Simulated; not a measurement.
# N8Zn8Li8, PBE: a self-consistent calculation at fixed positions

Program: an electronic-structure code (development build), plane waves with its own PAW datasets. The cell is strained, with displaced atoms. It was generated, and needn't be a real material. It carries a charge of -1 e.

## Input

Lengths are in Å, energies in eV and positions fractional. Keys for the starting density, mixing and convergence are left out.

```yaml
crystal:
  lattice:
    - [-0.012235, 4.87707, 5.023579]
    - [7.218097, -2.492788, 0.035901]
    - [4.739931, 4.769175, 0.095661]
  atoms:
    - { symbol: "N", position: [0.014975, 0.012099, 0.985582] }
    - { symbol: "N", position: [0.001548, 0.009713, 0.48104] }
    - { symbol: "N", position: [0.492578, 0.496449, 0.239205] }
    - { symbol: "N", position: [0.504107, 0.517862, 0.735023] }
    - { symbol: "N", position: [0.49258, 0.010275, 0.012576] }
    - { symbol: "N", position: [0.490479, 0.01504, 0.49835] }
    - { symbol: "N", position: [0.987338, 0.477507, 0.248597] }
    - { symbol: "N", position: [0.011845, 0.505112, 0.734908] }
    - { symbol: Zn, position: [0.735007, 0.38475, 0.1842] }
    - { symbol: Zn, position: [0.759656, 0.383419, 0.672003] }
    - { symbol: Zn, position: [0.274353, 0.883876, 0.40696] }
    - { symbol: Zn, position: [0.261834, 0.890771, 0.916704] }
    - { symbol: Zn, position: [0.267236, 0.382248, 0.18561] }
    - { symbol: Zn, position: [0.230308, 0.374411, 0.712689] }
    - { symbol: Zn, position: [0.748882, 0.883374, 0.414723] }
    - { symbol: Zn, position: [0.767671, 0.893996, 0.925656] }
    - { symbol: Li, position: [0.25404, 0.126489, 0.063561] }
    - { symbol: Li, position: [0.236711, 0.108199, 0.568967] }
    - { symbol: Li, position: [0.755953, 0.628853, 0.304184] }
    - { symbol: Li, position: [0.745304, 0.617504, 0.832417] }
    - { symbol: Li, position: [0.739532, 0.116305, 0.072217] }
    - { symbol: Li, position: [0.765704, 0.130941, 0.542764] }
    - { symbol: Li, position: [0.255019, 0.612371, 0.328093] }
    - { symbol: Li, position: [0.241858, 0.618473, 0.814421] }
kpoints:
  mp_grid: { grid: [4, 3, 4], shift: [0.0, 0.5, 0.5] }
magnetization:
  spin_polarized: false
scf:
  occupations: { method: gaussian, width: 0.049 }
  lower_state_search: "off"
hamiltonian:
  pseudopotentials: { kind: paw }
  xc: pbe
total_charge: -1
basis:
  ecutwfc: 420
```

## Result

- Free energy: -31255.4472 eV per cell, -1302.3103 eV per atom (its zero depends on the PAW datasets)
- Energy extrapolated to zero smearing: -31255.4454 eV per cell
- Valence electrons: 161
- k-points at the start of the run: 24
- Spin: not polarised

Electrons near each atom are the smooth valence density's integral over a sphere (radii in Å: N 1.02, Zn 1.40, Li 1.40). The spheres may overlap, only waves up to 11 Å⁻¹ are summed, and the values aren't ionic charges.

| Atom | Electrons |
|---|---|
| N 1 | 4.92 |
| N 2 | 4.85 |
| N 3 | 4.93 |
| N 4 | 4.86 |
| N 5 | 4.94 |
| N 6 | 4.91 |
| N 7 | 4.85 |
| N 8 | 4.90 |
| Zn 9 | 11.88 |
| Zn 10 | 11.68 |
| Zn 11 | 12.04 |
| Zn 12 | 11.72 |
| Zn 13 | 11.97 |
| Zn 14 | 11.84 |
| Zn 15 | 11.78 |
| Zn 16 | 11.65 |
| Li 17 | 3.93 |
| Li 18 | 3.97 |
| Li 19 | 3.68 |
| Li 20 | 3.87 |
| Li 21 | 3.90 |
| Li 22 | 3.87 |
| Li 23 | 3.85 |
| Li 24 | 3.89 |

Long-wave Fourier components of the smooth valence density, as the integral over the cell of the density times exp(-iG·r), in electrons:

| h k l | d, Å | Re | Im |
|---|---|---|---|
| 1 0 1 | 5.834 | 1.64 | 2.94 |
| 0 1 1 | 5.729 | 0.72 | -1.73 |
| 1 -1 0 | 5.663 | -0.10 | 0.48 |
| 0 1 0 | 5.646 | 1.14 | -2.86 |
| 1 0 0 | 4.968 | -1.18 | -0.86 |
| 1 1 1 | 4.510 | 1.65 | 1.41 |
| 0 0 1 | 4.411 | 1.10 | -1.88 |
| 0 2 1 | 3.719 | 4.71 | 0.85 |
| 1 -1 1 | 3.718 | 1.98 | -1.89 |
| 1 -2 0 | 3.438 | -0.10 | -0.16 |
| 2 0 1 | 3.364 | 1.56 | 0.35 |
| 1 1 2 | 3.361 | -0.12 | -1.64 |
| 2 -1 1 | 3.321 | -0.10 | 0.01 |
| 1 -1 -1 | 3.283 | 5.32 | -0.11 |

This state isn't known to be the ground state.
